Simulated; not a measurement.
# HfPtRu2Pd6, r2SCAN +U: a self-consistent calculation at fixed positions

Program: an electronic-structure code (development build), plane waves with its own PAW datasets. The cell is a stack of two films. It was generated, and needn't be a real material.

## Input

Lengths are in Å, energies in eV and positions fractional. Keys for the starting density, mixing and convergence are left out.

```yaml
crystal:
  lattice:
    - [4.171528, -0.004839, -0.0016]
    - [0.004061, -3.491761, 0.010832]
    - [-0.004131, -0.033326, 10.744687]
  atoms:
    - { symbol: Hf, position: [0.539493, 0.853169, 0.110317] }
    - { symbol: Pt, position: [0.032425, 0.35852, 0.107873] }
    - { symbol: Ru, position: [0.947062, 0.067648, 0.885878], spin: 2.0 }
    - { symbol: Ru, position: [0.452093, 0.558383, 0.518716], spin: 2.0 }
    - { symbol: Pd, position: [0.447578, 0.069277, 0.354443], spin: 1.0 }
    - { symbol: Pd, position: [0.946257, 0.56378, 0.351347], spin: 1.0 }
    - { symbol: Pd, position: [0.951202, 0.55986, 0.704141], spin: 1.0 }
    - { symbol: Pd, position: [0.45501, 0.051637, 0.702506], spin: 1.0 }
    - { symbol: Pd, position: [0.458189, 0.569392, 0.874879], spin: 1.0 }
    - { symbol: Pd, position: [0.948351, 0.05361, 0.5342], spin: 1.0 }
kpoints:
  mp_grid: { grid: [4, 5, 2], shift: [0.5, 0.0, 0.5] }
magnetization:
  spin_polarized: true
scf:
  occupations: { method: fermi_dirac }
hamiltonian:
  pseudopotentials: { kind: paw }
  xc: r2scan
  hubbard:
    projectors: all-electron-ortho-atomic
    sites: [{ species: Ru, l: d, u_eff: 1.68 }]
basis:
  ecutwfc: 500
```

## Result

- Free energy: -81962.4441 eV per cell, -8196.2444 eV per atom (its zero depends on the PAW datasets)
- Energy extrapolated to zero smearing: -81962.3248 eV per cell
- Valence electrons: 184
- k-points at the start of the run: 20
- Spin: collinear
- Total spin moment of the cell: about 6.2 μB

Electrons near each atom are the smooth valence density's integral over a sphere (radii in Å: Hf 1.40, Pt 1.40, Ru 1.40, Pd 1.40). The spheres may overlap, only waves up to 11 Å⁻¹ are summed, and the values aren't ionic charges. The spin moments are the program's own, from other spheres that don't overlap.

| Atom | Electrons | Spin moment, μB |
|---|---|---|
| Hf 1 | 23.92 | -0.03 |
| Pt 2 | 17.17 | 0.10 |
| Ru 3 | 15.02 | 2.04 |
| Ru 4 | 15.18 | 2.16 |
| Pd 5 | 17.54 | 0.27 |
| Pd 6 | 17.43 | 0.20 |
| Pd 7 | 17.64 | 0.32 |
| Pd 8 | 17.63 | 0.34 |
| Pd 9 | 17.54 | 0.25 |
| Pd 10 | 17.65 | 0.30 |

Long-wave Fourier components of the smooth valence density, as its integral over the cell times exp(-iG·r), in electrons:

| h k l | d, Å | Re | Im |
|---|---|---|---|
| 0 0 1 | 10.745 | -6.62 | 6.56 |
| 0 0 2 | 5.372 | 1.94 | -4.89 |
| 1 0 0 | 4.171 | -6.95 | 3.96 |
| 1 0 -1 | 3.890 | -8.02 | -2.21 |
| 1 0 1 | 3.888 | -6.44 | 4.48 |
| 0 0 3 | 3.582 | -6.30 | -23.9 |
| 0 1 0 | 3.492 | 3.97 | 6.35 |
| 0 1 1 | 3.327 | 1.99 | 2.76 |
| 0 1 -1 | 3.315 | -2.53 | 7.46 |
| 1 0 -2 | 3.296 | -1.81 | -0.39 |
| 1 0 2 | 3.294 | 4.07 | 2.31 |
| 0 1 2 | 2.936 | 7.38 | -8.75 |
| 0 1 -2 | 2.919 | -0.86 | 7.72 |
| 1 0 -3 | 2.718 | 5.56 | -8.85 |

This state isn't known to be the ground state.
